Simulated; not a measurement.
# PbTiO3, a composed functional: a self-consistent calculation at fixed positions

Program: an electronic-structure code (development build), plane waves with its own PAW datasets. The cell is a known structure type with other elements put in, at an estimated volume. It was generated, and needn't be a real material.

## Input

Lengths are in Å, energies in eV and positions fractional. Keys for the starting density, mixing and convergence are left out.

```yaml
crystal:
  lattice:
    - [3.89865557, 0.0, 0.0]
    - [0.01108966, 3.89863653, 0.0]
    - [0.01108966, 0.01106061, 3.89862652]
  atoms:
    - { symbol: Pb, position: [0.0, 0.0, 0.0], spin: 0.0 }
    - { symbol: Ti, position: [0.4845, 0.4845, 0.4845], spin: 1.0 }
    - { symbol: O, position: [0.5086, 0.5086, 0.0175], spin: 0.0 }
    - { symbol: O, position: [0.0175, 0.5086, 0.5086], spin: 0.0 }
    - { symbol: O, position: [0.5086, 0.0175, 0.5086], spin: 0.0 }
kpoints:
  mp_grid: { grid: [3, 3, 3], shift: [0, 0, 0] }
magnetization:
  spin_polarized: true
scf:
  occupations: { method: fermi_dirac }
hamiltonian:
  pseudopotentials: { kind: paw }
  xc: { exchange: pbesol, correlation: pbesol, exx: { coeff: 0.333 } }
basis:
  ecutwfc: 420
```

## Result

The hybrid ran on the mesh above. Its free energy and density were then corrected to a 5×5×5 mesh, by adding the change that a PBEsol run showed between the two meshes.

- Free energy: -15989.0739 eV per cell, -3197.8148 eV per atom (its zero depends on the PAW datasets)
- Valence electrons: 44
- k-points at the start of the run: 6
- Spin: collinear, with every site's spin moment under 0.01 μB

Electrons near each atom are the smooth valence density's integral over a sphere (radii in Å: Pb 1.40, Ti 1.40, O 0.95). The spheres may overlap, only waves up to 11 Å⁻¹ are summed, and the values aren't ionic charges.

| Atom | Electrons |
|---|---|
| Pb 1 | 11.77 |
| Ti 2 | 12.29 |
| O 3 | 5.78 |
| O 4 | 5.78 |
| O 5 | 5.78 |

Long-wave Fourier components of the smooth valence density, as the integral over the cell of the density times exp(-iG·r), in electrons:

| h k l | d, Å | Re | Im |
|---|---|---|---|
| 0 0 1 | 3.899 | -4.30 | -0.86 |
| 0 1 0 | 3.899 | -4.30 | -0.86 |
| 1 0 0 | 3.899 | -4.30 | -0.86 |
| 0 1 1 | 2.761 | 9.12 | 2.26 |
| 1 0 1 | 2.761 | 9.12 | 2.26 |
| 1 1 0 | 2.761 | 9.12 | 2.26 |
| 0 1 -1 | 2.753 | 9.13 | 0.00 |
| 1 0 -1 | 2.753 | 9.13 | 0.00 |
| 1 -1 0 | 2.753 | 9.13 | 0.00 |
| 1 1 1 | 2.257 | 10.5 | -3.95 |
| 1 -1 1 | 2.249 | 10.4 | -1.32 |
| 1 1 -1 | 2.249 | 10.4 | -1.32 |
| 1 -1 -1 | 2.249 | 10.4 | 1.32 |
| 0 0 2 | 1.949 | 17.3 | -0.42 |

This state isn't known to be the ground state. A hybrid can settle in a wrong state on a partly filled d or f shell, so these values are doubtful.
